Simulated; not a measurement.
# NdCo5, a composed functional: a self-consistent calculation at fixed positions

Program: an electronic-structure code (development build), plane waves with its own PAW datasets. The cell is strained, with displaced atoms. It was generated, and needn't be a real material.

## Input

Lengths are in Å, energies in eV and positions fractional. Keys for the starting density, mixing and convergence are left out.

```yaml
crystal:
  lattice:
    - [2.498382, 4.405648, 0.022512]
    - [-2.49097, 4.401369, 0.084528]
    - [-0.048986, 0.048815, 3.943823]
  atoms:
    - { symbol: Nd, position: [0.00563, 0.991377, 0.960104], spin: 3.0 }
    - { symbol: Co, position: [0.517392, 0.479504, 0.522777], spin: -3.0 }
    - { symbol: Co, position: [0.473571, 0.025911, 0.494243], spin: 3.0 }
    - { symbol: Co, position: [0.973541, 0.491841, 0.491148], spin: -3.0 }
    - { symbol: Co, position: [0.33791, 0.308318, 0.949528], spin: 3.0 }
    - { symbol: Co, position: [0.597699, 0.706024, 0.050692], spin: -3.0 }
kpoints:
  mp_grid: { grid: [4, 4, 5], shift: [0.5, 0.5, 0.0] }
magnetization:
  spin_polarized: true
scf:
  occupations: { method: fermi_dirac }
hamiltonian:
  pseudopotentials: { kind: paw }
  xc: { exchange: { slater: 0.77, b88: 0.23 }, correlation: pbesol }
basis:
  ecutwfc: 420
```

## Result

- Free energy: -32459.3280 eV per cell, -5409.8880 eV per atom (its zero depends on the PAW datasets)
- Energy extrapolated to zero smearing: -32459.0931 eV per cell
- Valence electrons: 99
- k-points at the start of the run: 40
- Spin: collinear
- Total spin moment of the cell: about -3.8 μB

Electrons near each atom are the smooth valence density's integral over a sphere (radii in Å: Nd 1.40, Co 1.39). The spheres may overlap, only waves up to 11 Å⁻¹ are summed, and the values aren't ionic charges. The spin moments are the program's own, from other spheres that don't overlap.

| Atom | Electrons | Spin moment, μB |
|---|---|---|
| Nd 1 | 11.67 | 3.11 |
| Co 2 | 16.89 | -1.52 |
| Co 3 | 16.99 | -1.50 |
| Co 4 | 16.73 | -1.58 |
| Co 5 | 16.95 | -1.53 |
| Co 6 | 16.90 | -1.52 |

Long-wave Fourier components of the smooth valence density, as its integral over the cell times exp(-iG·r), in electrons:

| h k l | d, Å | Re | Im |
|---|---|---|---|
| 1 1 0 | 4.402 | -18.5 | -4.93 |
| 1 0 0 | 4.344 | -24.6 | -2.76 |
| 0 1 0 | 4.336 | -14.4 | -4.06 |
| 0 0 1 | 3.942 | -6.87 | 2.89 |
| 1 1 1 | 2.973 | 0.41 | 4.30 |
| 0 1 1 | 2.967 | 18.7 | 4.69 |
| 1 0 -1 | 2.933 | -2.91 | -5.56 |
| 1 0 1 | 2.905 | 7.93 | -4.08 |
| 1 1 -1 | 2.902 | 14.2 | -2.54 |
| 0 1 -1 | 2.869 | 3.47 | 5.14 |
| 2 1 0 | 2.532 | 14.9 | 6.32 |
| 1 2 0 | 2.527 | 15.8 | 6.05 |
| 1 -1 0 | 2.494 | 13.8 | -3.05 |
| 2 2 0 | 2.201 | 23.0 | 1.44 |

This state isn't known to be the ground state. An open f shell has many self-consistent states, and a run often ends in a higher one.
